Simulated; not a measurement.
# C2Dy2Zn2Te6, PBE: a self-consistent calculation at fixed positions

Program: an electronic-structure code (development build), plane waves with its own PAW datasets. The cell is a known structure type with other elements put in, then strained and with its atoms displaced. It was generated, and needn't be a real material.

## Input

Lengths are in Å, energies in eV and positions fractional. Keys for the starting density, mixing and convergence are left out.

```yaml
crystal:
  lattice:
    - [3.987684, -0.002009, 0.142715]
    - [1.997671, -7.595687, -0.001803]
    - [-0.378269, -0.101751, -10.706013]
  atoms:
    - { symbol: C, position: [0.744153, 0.516469, 0.751995] }
    - { symbol: C, position: [0.25149, 0.495798, 0.25022] }
    - { symbol: Dy, position: [0.010548, 0.999507, 0.993566] }
    - { symbol: Dy, position: [0.019088, 0.989804, 0.498788] }
    - { symbol: Zn, position: [0.462517, 0.076454, 0.748697] }
    - { symbol: Zn, position: [0.55265, 0.925072, 0.249635] }
    - { symbol: Te, position: [0.38009, 0.248466, 0.942272] }
    - { symbol: Te, position: [0.602855, 0.756856, 0.441397] }
    - { symbol: Te, position: [0.614016, 0.749236, 0.051881] }
    - { symbol: Te, position: [0.368615, 0.253697, 0.557759] }
    - { symbol: Te, position: [0.041296, 0.872838, 0.742378] }
    - { symbol: Te, position: [0.925177, 0.118579, 0.245925] }
kpoints:
  mp_grid: { grid: [5, 3, 2], shift: [0.0, 0.0, 0.0] }
magnetization:
  spin_polarized: false
scf:
  occupations: { method: fermi_dirac }
  lower_state_search: "off"
hamiltonian:
  pseudopotentials: { kind: paw }
  xc: pbe
basis:
  ecutwfc: 420
```

## Result

- Free energy: -70212.5983 eV per cell, -5851.0499 eV per atom (its zero depends on the PAW datasets)
- Energy extrapolated to zero smearing: -70211.7324 eV per cell
- Valence electrons: 168
- k-points at the start of the run: 16
- Spin: not polarised

Electrons near each atom are the smooth valence density's integral over a sphere (radii in Å: C 1.06, Dy 1.40, Zn 1.40, Te 1.40). The spheres may overlap, only waves up to 11 Å⁻¹ are summed, and the values aren't ionic charges.

| Atom | Electrons |
|---|---|
| C 1 | 2.87 |
| C 2 | 2.86 |
| Dy 3 | 18.22 |
| Dy 4 | 18.24 |
| Zn 5 | 11.72 |
| Zn 6 | 11.76 |
| Te 7 | 14.22 |
| Te 8 | 14.29 |
| Te 9 | 14.20 |
| Te 10 | 14.19 |
| Te 11 | 14.32 |
| Te 12 | 14.33 |

Long-wave Fourier components of the smooth valence density, as its integral over the cell times exp(-iG·r), in electrons:

| h k l | d, Å | Re | Im |
|---|---|---|---|
| 0 0 1 | 10.684 | -0.17 | 1.06 |
| 0 1 0 | 7.594 | 70.2 | 1.95 |
| 0 1 1 | 6.247 | 8.99 | -1.76 |
| 0 1 -1 | 6.134 | -9.90 | -1.26 |
| 0 0 2 | 5.342 | 19.9 | 0.41 |
| 0 1 2 | 4.409 | 2.03 | 1.58 |
| 0 1 -2 | 4.330 | 2.91 | 0.34 |
| 1 1 0 | 3.852 | 0.76 | 0.68 |
| 1 0 0 | 3.848 | -1.35 | -1.48 |
| 0 2 0 | 3.797 | 1.33 | 2.66 |
| 1 0 -1 | 3.709 | -18.4 | 1.00 |
| 1 1 -1 | 3.700 | 18.1 | 1.13 |
| 0 2 1 | 3.599 | -5.79 | -5.32 |
| 0 0 3 | 3.561 | 1.88 | 2.01 |

This state isn't known to be the ground state.
